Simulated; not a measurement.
# Cr6Sn2N2, r2SCAN: a self-consistent calculation at fixed positions

Program: an electronic-structure code (development build), plane waves with its own PAW datasets. The cell is a known structure type with other elements put in, then strained and with its atoms displaced. It was generated, and needn't be a real material.

## Input

Lengths are in Å, energies in eV and positions fractional. Keys for the starting density, mixing and convergence are left out.

```yaml
crystal:
  lattice:
    - [5.56058, -0.032664, -0.027859]
    - [-0.032664, 5.721437, 0.098446]
    - [-0.020794, 0.073482, 4.147303]
  atoms:
    - { symbol: Cr, position: [0.208525, 0.69815, 0.07485] }
    - { symbol: Cr, position: [0.699538, 0.795164, 0.92915] }
    - { symbol: Cr, position: [0.804699, 0.293249, 0.04559] }
    - { symbol: Cr, position: [0.296718, 0.196395, 0.939655] }
    - { symbol: Sn, position: [0.008253, 0.495632, 0.533145] }
    - { symbol: Sn, position: [0.510663, 0.996077, 0.44632] }
    - { symbol: Cr, position: [0.018966, 0.010725, 0.470771] }
    - { symbol: Cr, position: [0.489656, 0.502413, 0.503835] }
    - { symbol: "N", position: [0.00889, 0.008443, 0.001636] }
    - { symbol: "N", position: [0.49499, 0.492892, 0.002491] }
kpoints:
  mp_grid: { grid: [3, 3, 4], shift: [0.0, 0.5, 0.0] }
magnetization:
  spin_polarized: false
scf:
  occupations: { method: methfessel_paxton, width: 0.036 }
  lower_state_search: "off"
hamiltonian:
  pseudopotentials: { kind: paw }
  xc: r2scan
basis:
  ecutwfc: 500
```

## Result

- Free energy: -33140.4128 eV per cell, -3314.0413 eV per atom (its zero depends on the PAW datasets)
- Energy extrapolated to zero smearing: -33140.4128 eV per cell
- Valence electrons: 122
- k-points at the start of the run: 19
- Spin: not polarised

Electrons near each atom are the smooth valence density's integral over a sphere (radii in Å: Cr 1.40, Sn 1.40, N 1.02). The spheres may overlap, only waves up to 11 Å⁻¹ are summed, and the values aren't ionic charges.

| Atom | Electrons |
|---|---|
| Cr 1 | 13.70 |
| Cr 2 | 13.57 |
| Cr 3 | 13.67 |
| Cr 4 | 13.82 |
| Sn 5 | 12.63 |
| Sn 6 | 12.62 |
| Cr 7 | 13.66 |
| Cr 8 | 13.60 |
| N 9 | 5.05 |
| N 10 | 5.01 |

Long-wave Fourier components of the smooth valence density, as its integral over the cell times exp(-iG·r), in electrons:

| h k l | d, Å | Re | Im |
|---|---|---|---|
| 0 1 0 | 5.718 | 0.24 | -1.11 |
| 1 0 0 | 5.560 | -0.14 | -2.87 |
| 0 0 1 | 4.145 | 7.20 | -2.46 |
| 1 -1 0 | 4.009 | 5.77 | 3.25 |
| 1 1 0 | 3.964 | 5.66 | -2.08 |
| 0 1 1 | 3.413 | 1.62 | -2.94 |
| 1 0 -1 | 3.339 | 2.15 | 3.45 |
| 1 0 1 | 3.308 | -2.29 | -0.41 |
| 0 1 -1 | 3.302 | -0.27 | 1.39 |
| 1 -1 -1 | 2.928 | 0.08 | -13.2 |
| 1 1 1 | 2.890 | 1.70 | -14.2 |
| 0 2 0 | 2.859 | 10.3 | -2.38 |
| 1 1 -1 | 2.841 | -0.07 | 12.8 |
| 1 -1 1 | 2.838 | 0.43 | 11.3 |

This state isn't known to be the ground state.
